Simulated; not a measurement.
# AuLi3, PBEsol: a self-consistent calculation at fixed positions

Program: an electronic-structure code (development build), plane waves with its own PAW datasets. The cell is a known structure type with other elements put in, at an estimated volume. It was generated, and needn't be a real material.

## Input

Lengths are in Å, energies in eV and positions fractional. Keys for the starting density, mixing and convergence are left out.

```yaml
crystal:
  lattice:
    - [2.023401, 3.504631, 0.0]
    - [-2.023401, 3.504631, 0.0]
    - [0.0, 0.0, 4.254723]
  atoms:
    - { symbol: Au, position: [0.0, 0.0, 0.0] }
    - { symbol: Li, position: [0.0, 0.0, 0.5] }
    - { symbol: Li, position: [0.33333, 0.33334, 0.0] }
    - { symbol: Li, position: [0.66667, 0.66666, 0.0] }
kpoints:
  mp_grid: { grid: [5, 5, 4], shift: [0.0, 0.0, 0.0] }
magnetization:
  spin_polarized: false
scf:
  occupations: { method: fermi_dirac, width: 0.1445 }
  lower_state_search: "off"
hamiltonian:
  pseudopotentials: { kind: paw }
  xc: pbesol
basis:
  ecutwfc: 420
```

## Result

- Free energy: -13615.2745 eV per cell, -3403.8186 eV per atom (its zero depends on the PAW datasets)
- Energy extrapolated to zero smearing: -13615.2378 eV per cell
- Valence electrons: 28
- k-points at the start of the run: 15
- Spin: not polarised

Electrons near each atom are the smooth valence density's integral over a sphere (radii in Å: Au 1.40, Li 1.40). The spheres may overlap, only waves up to 11 Å⁻¹ are summed, and the values aren't ionic charges.

| Atom | Electrons |
|---|---|
| Au 1 | 18.17 |
| Li 2 | 3.69 |
| Li 3 | 3.47 |
| Li 4 | 3.47 |

Long-wave Fourier components of the smooth valence density, as its integral over the cell times exp(-iG·r), in electrons:

| h k l | d, Å | Re | Im |
|---|---|---|---|
| 0 0 1 | 4.255 | 17.0 | 0.00 |
| 1 0 0 | 3.505 | 13.2 | 0.00 |
| 0 1 0 | 3.505 | 13.2 | 0.00 |
| 1 1 0 | 3.505 | 13.2 | 0.00 |
| 1 0 1 | 2.705 | 7.11 | 0.00 |
| 1 0 -1 | 2.705 | 7.11 | 0.00 |
| 0 1 1 | 2.705 | 7.11 | 0.00 |
| 0 1 -1 | 2.705 | 7.11 | 0.00 |
| 1 1 1 | 2.705 | 7.11 | 0.00 |
| 1 1 -1 | 2.705 | 7.11 | 0.00 |
| 0 0 2 | 2.127 | 12.4 | 0.00 |
| 1 -1 0 | 2.023 | 11.6 | 0.00 |
| 2 1 0 | 2.023 | 11.6 | 0.00 |
| 1 2 0 | 2.023 | 11.6 | 0.00 |

This state isn't known to be the ground state.
